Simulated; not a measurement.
# Sr2Ni2O4, BLYP: a self-consistent calculation at fixed positions

Program: an electronic-structure code (development build), plane waves with its own PAW datasets. The cell is strained, with displaced atoms. It was generated, and needn't be a real material.

## Input

Lengths are in Å, energies in eV and positions fractional. Keys for the starting density, mixing and convergence are left out.

```yaml
crystal:
  lattice:
    - [3.452904, -0.050082, -0.07616]
    - [1.840868, -8.163262, -0.185092]
    - [0.083263, -0.070352, -3.772098]
  atoms:
    - { symbol: Sr, position: [0.313762, 0.331321, 0.747912] }
    - { symbol: Sr, position: [0.672382, 0.655866, 0.246691] }
    - { symbol: Ni, position: [0.067591, 0.879365, 0.747915] }
    - { symbol: Ni, position: [0.939989, 0.125345, 0.221912] }
    - { symbol: O, position: [0.931714, 0.112716, 0.765379] }
    - { symbol: O, position: [0.036908, 0.894806, 0.250045] }
    - { symbol: O, position: [0.17222, 0.639157, 0.767091] }
    - { symbol: O, position: [0.825071, 0.364688, 0.246588] }
kpoints:
  mp_grid: { grid: [5, 3, 5], shift: [0.0, 0.0, 0.0] }
magnetization:
  spin_polarized: false
scf:
  occupations: { method: fermi_dirac }
  lower_state_search: "off"
hamiltonian:
  pseudopotentials: { kind: paw }
  xc: blyp
basis:
  ecutwfc: 420
```

## Result

- Free energy: -21092.0038 eV per cell, -2636.5005 eV per atom (its zero depends on the PAW datasets)
- Energy extrapolated to zero smearing: -21091.9312 eV per cell
- Valence electrons: 80
- k-points at the start of the run: 38
- Spin: not polarised

Electrons near each atom are the smooth valence density's integral over a sphere (radii in Å: Sr 1.40, Ni 1.38, O 0.95). The spheres may overlap, only waves up to 11 Å⁻¹ are summed, and the values aren't ionic charges.

| Atom | Electrons |
|---|---|
| Sr 1 | 8.22 |
| Sr 2 | 8.23 |
| Ni 3 | 18.27 |
| Ni 4 | 18.53 |
| O 5 | 5.79 |
| O 6 | 5.72 |
| O 7 | 5.68 |
| O 8 | 5.70 |

Long-wave Fourier components of the smooth valence density, as its integral over the cell times exp(-iG·r), in electrons:

| h k l | d, Å | Re | Im |
|---|---|---|---|
| 0 1 0 | 8.132 | 16.8 | -0.85 |
| 0 2 0 | 4.066 | -4.48 | -0.54 |
| 0 0 1 | 3.768 | 3.62 | 0.18 |
| 0 1 1 | 3.466 | -10.4 | -0.98 |
| 1 1 0 | 3.393 | 33.2 | -0.86 |
| 0 1 -1 | 3.373 | 13.5 | -2.50 |
| 1 0 0 | 3.356 | 34.9 | 0.11 |
| 1 2 0 | 2.947 | 16.0 | 0.90 |
| 1 -1 0 | 2.875 | 14.9 | 0.33 |
| 0 2 1 | 2.814 | -16.8 | -3.87 |
| 0 2 -1 | 2.716 | 16.3 | -2.92 |
| 0 3 0 | 2.711 | -6.03 | 1.79 |
| 1 1 1 | 2.587 | -17.8 | -0.61 |
| 1 0 1 | 2.550 | 23.4 | 0.87 |

This state isn't known to be the ground state.
